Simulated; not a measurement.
# La2Rb2S2, B3LYP5: a self-consistent calculation at fixed positions

Program: an electronic-structure code (development build), plane waves with its own PAW datasets. The cell is a known structure type with other elements put in, at an estimated volume. It was generated, and needn't be a real material.

## Input

Lengths are in Å, energies in eV and positions fractional. Keys for the starting density, mixing and convergence are left out.

```yaml
crystal:
  lattice:
    - [5.008097, 0.0, 0.0]
    - [-2.504048, 4.337141, 0.0]
    - [0.0, 0.0, 9.574682]
  atoms:
    - { symbol: La, position: [0.0, 0.0, 0.0] }
    - { symbol: La, position: [0.0, 0.0, 0.5] }
    - { symbol: Rb, position: [0.3333, 0.6667, 0.25] }
    - { symbol: Rb, position: [0.6666, 0.3333, 0.75] }
    - { symbol: S, position: [0.3333, 0.6667, 0.75] }
    - { symbol: S, position: [0.6666, 0.3333, 0.25] }
kpoints:
  mp_grid: { grid: [3, 3, 1], shift: [0, 0, 0] }
magnetization:
  spin_polarized: false
scf:
  occupations: { method: cold, width: 0.0111 }
hamiltonian:
  pseudopotentials: { kind: paw }
  xc: b3lyp5
basis:
  ecutwfc: 420
```

## Result

The hybrid ran on the mesh above. Its free energy and density were then corrected to a 4×4×2 mesh, by adding the change that a BLYP run showed between the two meshes.

- Free energy: -20879.2421 eV per cell, -3479.8737 eV per atom (its zero depends on the PAW datasets)
- Valence electrons: 52
- k-points at the start of the run: 4
- Spin: not polarised

Electrons near each atom are the smooth valence density's integral over a sphere (radii in Å: La 1.40, Rb 1.40, S 1.32). The spheres may overlap, only waves up to 11 Å⁻¹ are summed, and the values aren't ionic charges.

| Atom | Electrons |
|---|---|
| La 1 | 8.10 |
| La 2 | 8.10 |
| Rb 3 | 7.60 |
| Rb 4 | 7.60 |
| S 5 | 5.24 |
| S 6 | 5.24 |

Long-wave Fourier components of the smooth valence density, as its integral over the cell times exp(-iG·r), in electrons:

| h k l | d, Å | Re | Im |
|---|---|---|---|
| 0 0 2 | 4.787 | -7.92 | 0.00 |
| 0 1 0 | 4.337 | 2.35 | 0.00 |
| 1 0 0 | 4.337 | 2.29 | 0.00 |
| 1 -1 0 | 4.337 | 2.29 | 0.00 |
| 0 1 1 | 3.951 | 2.83 | 0.00 |
| 0 1 -1 | 3.951 | -2.83 | 0.00 |
| 1 0 1 | 3.951 | -2.81 | 0.00 |
| 1 0 -1 | 3.951 | 2.81 | 0.00 |
| 1 -1 1 | 3.951 | 2.81 | 0.00 |
| 1 -1 -1 | 3.951 | -2.81 | 0.00 |
| 0 1 2 | 3.214 | 16.3 | 0.00 |
| 0 1 -2 | 3.214 | 16.3 | 0.00 |
| 1 0 2 | 3.214 | 16.3 | 0.00 |
| 1 0 -2 | 3.214 | 16.3 | 0.00 |

This state isn't known to be the ground state.
